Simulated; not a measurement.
# Na2Pb6, PBEsol: a self-consistent calculation at fixed positions

Program: an electronic-structure code (development build), plane waves with its own PAW datasets. The cell is a slab in vacuum. It was generated, and needn't be a real material.

## Input

Lengths are in Å, energies in eV and positions fractional. Keys for the starting density, mixing and convergence are left out.

```yaml
crystal:
  lattice:
    - [4.738249, 0.0, 0.0]
    - [-0.040486, 5.087444, 0.0]
    - [0.0, 0.0, 24.41293314]
  atoms:
    - { symbol: Na, position: [0.990831, 0.000937, 0.34817611] }
    - { symbol: Na, position: [0.931194, 0.005227, 0.5526646] }
    - { symbol: Pb, position: [0.493777, 0.491285, 0.35351882] }
    - { symbol: Pb, position: [0.423033, 0.505128, 0.54624109] }
    - { symbol: Pb, position: [0.957006, 0.498443, 0.45261514] }
    - { symbol: Pb, position: [0.909992, 0.499747, 0.64715945] }
    - { symbol: Pb, position: [0.451604, 0.991346, 0.45193772] }
    - { symbol: Pb, position: [0.390705, 0.003086, 0.65182389] }
kpoints:
  mp_grid: { grid: [4, 4, 1], shift: [0.0, 0.0, 0.0] }
magnetization:
  spin_polarized: false
scf:
  occupations: { method: fermi_dirac }
  lower_state_search: "off"
hamiltonian:
  pseudopotentials: { kind: paw }
  xc: pbesol
efield:
  axis: 3
  dipole_correction: true
basis:
  ecutwfc: 420
```

## Result

- Free energy: -73480.8497 eV per cell, -9185.1062 eV per atom (its zero depends on the PAW datasets)
- Energy extrapolated to zero smearing: -73480.7858 eV per cell
- Valence electrons: 102
- k-points at the start of the run: 10
- Spin: not polarised

Electrons near each atom are the smooth valence density's integral over a sphere (radii in Å: Na 1.40, Pb 1.40). The spheres may overlap, only waves up to 11 Å⁻¹ are summed, and the values aren't ionic charges.

| Atom | Electrons |
|---|---|
| Na 1 | 8.20 |
| Na 2 | 8.28 |
| Pb 3 | 11.96 |
| Pb 4 | 11.99 |
| Pb 5 | 11.99 |
| Pb 6 | 11.93 |
| Pb 7 | 11.98 |
| Pb 8 | 11.91 |

Long-wave Fourier components of the smooth valence density, as the integral over the cell of the density times exp(-iG·r), in electrons:

| h k l | d, Å | Re | Im |
|---|---|---|---|
| 0 0 1 | 24.413 | -78.1 | 2.74 |
| 0 0 2 | 12.207 | 25.7 | -1.93 |
| 0 0 3 | 8.138 | 15.3 | -2.09 |
| 0 0 4 | 6.103 | -20.5 | 5.69 |
| 0 1 0 | 5.087 | -6.41 | -0.29 |
| 0 1 1 | 4.981 | 5.22 | 1.89 |
| 0 1 -1 | 4.981 | 5.62 | -1.96 |
| 0 0 5 | 4.883 | -0.89 | -5.97 |
| 1 0 0 | 4.738 | -4.50 | -3.05 |
| 0 1 2 | 4.696 | -2.89 | -0.91 |
| 0 1 -2 | 4.696 | -3.20 | 2.33 |
| 1 0 1 | 4.651 | 4.69 | 4.68 |
| 1 0 -1 | 4.651 | 2.33 | 0.15 |
| 1 0 2 | 4.417 | -2.79 | -3.98 |

This state isn't known to be the ground state.
